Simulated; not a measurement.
# Sb2Os4, a composed functional: a self-consistent calculation at fixed positions

Program: an electronic-structure code (development build), plane waves with its own PAW datasets. The cell is a known structure type with other elements put in, at an estimated volume. It was generated, and needn't be a real material.

## Input

Lengths are in Å, energies in eV and positions fractional. Keys for the starting density, mixing and convergence are left out.

```yaml
crystal:
  lattice:
    - [5.16023131, 0.0, 0.0]
    - [0.0, 5.16023131, 0.0]
    - [0.0, 0.0, 3.35133584]
  atoms:
    - { symbol: Sb, position: [0.0, 0.0, 0.0] }
    - { symbol: Sb, position: [0.5, 0.5, 0.5] }
    - { symbol: Os, position: [0.30604, 0.30604, 0.0] }
    - { symbol: Os, position: [0.19396, 0.80604, 0.5] }
    - { symbol: Os, position: [0.69396, 0.69396, 0.0] }
    - { symbol: Os, position: [0.80604, 0.19396, 0.5] }
kpoints:
  mp_grid: { grid: [2, 2, 4], shift: [0, 0, 0] }
magnetization:
  spin_polarized: false
scf:
  occupations: { method: fermi_dirac, width: 0.028 }
hamiltonian:
  pseudopotentials: { kind: paw }
  xc: { exchange: pbe, correlation: pbe, exx: { coeff: 0.062 } }
basis:
  ecutwfc: 420
```

## Result

The hybrid ran on the mesh above. Its free energy and density were then corrected to a 4×4×5 mesh, by adding the change that a PBE run showed between the two meshes.

- Free energy: -58479.7836 eV per cell, -9746.6306 eV per atom (its zero depends on the PAW datasets)
- Valence electrons: 94
- k-points at the start of the run: 9
- Spin: not polarised

Electrons near each atom are the smooth valence density's integral over a sphere (radii in Å: Sb 1.40, Os 1.40). The spheres may overlap, only waves up to 11 Å⁻¹ are summed, and the values aren't ionic charges.

| Atom | Electrons |
|---|---|
| Sb 1 | 15.78 |
| Sb 2 | 15.78 |
| Os 3 | 15.81 |
| Os 4 | 15.81 |
| Os 5 | 15.81 |
| Os 6 | 15.81 |

Long-wave Fourier components of the smooth valence density, as its integral over the cell times exp(-iG·r), in electrons:

| h k l | d, Å | Re | Im |
|---|---|---|---|
| 1 1 0 | 3.649 | 25.7 | 0.00 |
| 1 -1 0 | 3.649 | 25.7 | 0.00 |
| 0 1 1 | 2.811 | 5.01 | 0.00 |
| 0 1 -1 | 2.811 | 5.01 | 0.00 |
| 1 0 1 | 2.811 | 5.01 | 0.00 |
| 1 0 -1 | 2.811 | 5.01 | 0.00 |
| 0 2 0 | 2.580 | -7.86 | 0.00 |
| 2 0 0 | 2.580 | -7.86 | 0.00 |
| 1 1 1 | 2.468 | -25.6 | 0.00 |
| 1 1 -1 | 2.468 | -25.6 | 0.00 |
| 1 -1 1 | 2.468 | 25.6 | 0.00 |
| 1 -1 -1 | 2.468 | 25.6 | 0.00 |
| 1 2 0 | 2.308 | 16.1 | 0.00 |
| 1 -2 0 | 2.308 | -16.1 | 0.00 |

This state isn't known to be the ground state.
